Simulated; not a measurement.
# LuSnSi2O6, PBE: a self-consistent calculation at fixed positions

Program: an electronic-structure code (development build), plane waves with its own PAW datasets. The cell is a known structure type with other elements put in, at an estimated volume. It was generated, and needn't be a real material.

## Input

Lengths are in Å, energies in eV and positions fractional. Keys for the starting density, mixing and convergence are left out.

```yaml
crystal:
  lattice:
    - [2.582832, 4.473594, 0.0]
    - [-2.582832, 4.473594, 0.0]
    - [-2.582832, 1.491194, 5.699456]
  atoms:
    - { symbol: Lu, position: [0.0, 0.0, 0.0] }
    - { symbol: Sn, position: [0.5, 0.0, 0.5] }
    - { symbol: Si, position: [0.2395, 0.521, 0.7185] }
    - { symbol: Si, position: [0.7605, 0.479, 0.2815] }
    - { symbol: O, position: [0.508, 0.219, 0.7251] }
    - { symbol: O, position: [0.273, 0.7829, 0.7251] }
    - { symbol: O, position: [0.9441, 0.5479, 0.7251] }
    - { symbol: O, position: [0.492, 0.781, 0.2749] }
    - { symbol: O, position: [0.727, 0.2171, 0.2749] }
    - { symbol: O, position: [0.0559, 0.4521, 0.2749] }
kpoints:
  mp_grid: { grid: [4, 5, 3], shift: [0.5, 0.0, 0.0] }
magnetization:
  spin_polarized: false
scf:
  occupations: { method: cold, width: 0.0377 }
  lower_state_search: "off"
hamiltonian:
  pseudopotentials: { kind: paw }
  xc: pbe
basis:
  ecutwfc: 420
```

## Result

- Free energy: -25432.6296 eV per cell, -2543.2630 eV per atom (its zero depends on the PAW datasets)
- Energy extrapolated to zero smearing: -25432.6289 eV per cell
- Valence electrons: 83
- k-points at the start of the run: 30
- Spin: not polarised

Electrons near each atom are the smooth valence density's integral over a sphere (radii in Å: Lu 1.40, Sn 1.40, Si 1.40, O 0.95). The spheres may overlap, only waves up to 11 Å⁻¹ are summed, and the values aren't ionic charges.

| Atom | Electrons |
|---|---|
| Lu 1 | 22.63 |
| Sn 2 | 12.52 |
| Si 3 | 8.73 |
| Si 4 | 8.73 |
| O 5 | 5.95 |
| O 6 | 5.95 |
| O 7 | 5.95 |
| O 8 | 5.95 |
| O 9 | 5.95 |
| O 10 | 5.95 |

Long-wave Fourier components of the smooth valence density, as its integral over the cell times exp(-iG·r), in electrons:

| h k l | d, Å | Re | Im |
|---|---|---|---|
| 0 0 1 | 5.699 | 4.01 | 0.00 |
| 0 1 1 | 4.328 | 7.86 | 0.00 |
| 1 0 0 | 4.328 | 7.86 | 0.00 |
| 1 1 0 | 4.328 | 7.85 | 0.00 |
| 1 1 1 | 3.964 | 20.2 | 0.00 |
| 0 1 0 | 3.964 | 20.2 | 0.00 |
| 1 0 -1 | 3.964 | 20.2 | 0.00 |
| 0 1 2 | 3.091 | 33.6 | 0.00 |
| 1 0 1 | 3.091 | 33.6 | 0.00 |
| 1 1 -1 | 3.091 | 33.6 | 0.00 |
| 0 0 2 | 2.850 | -2.22 | 0.00 |
| 0 1 -1 | 2.717 | 12.3 | 0.00 |
| 1 0 -2 | 2.717 | 12.3 | 0.00 |
| 1 1 2 | 2.717 | 12.3 | 0.00 |

This state isn't known to be the ground state.
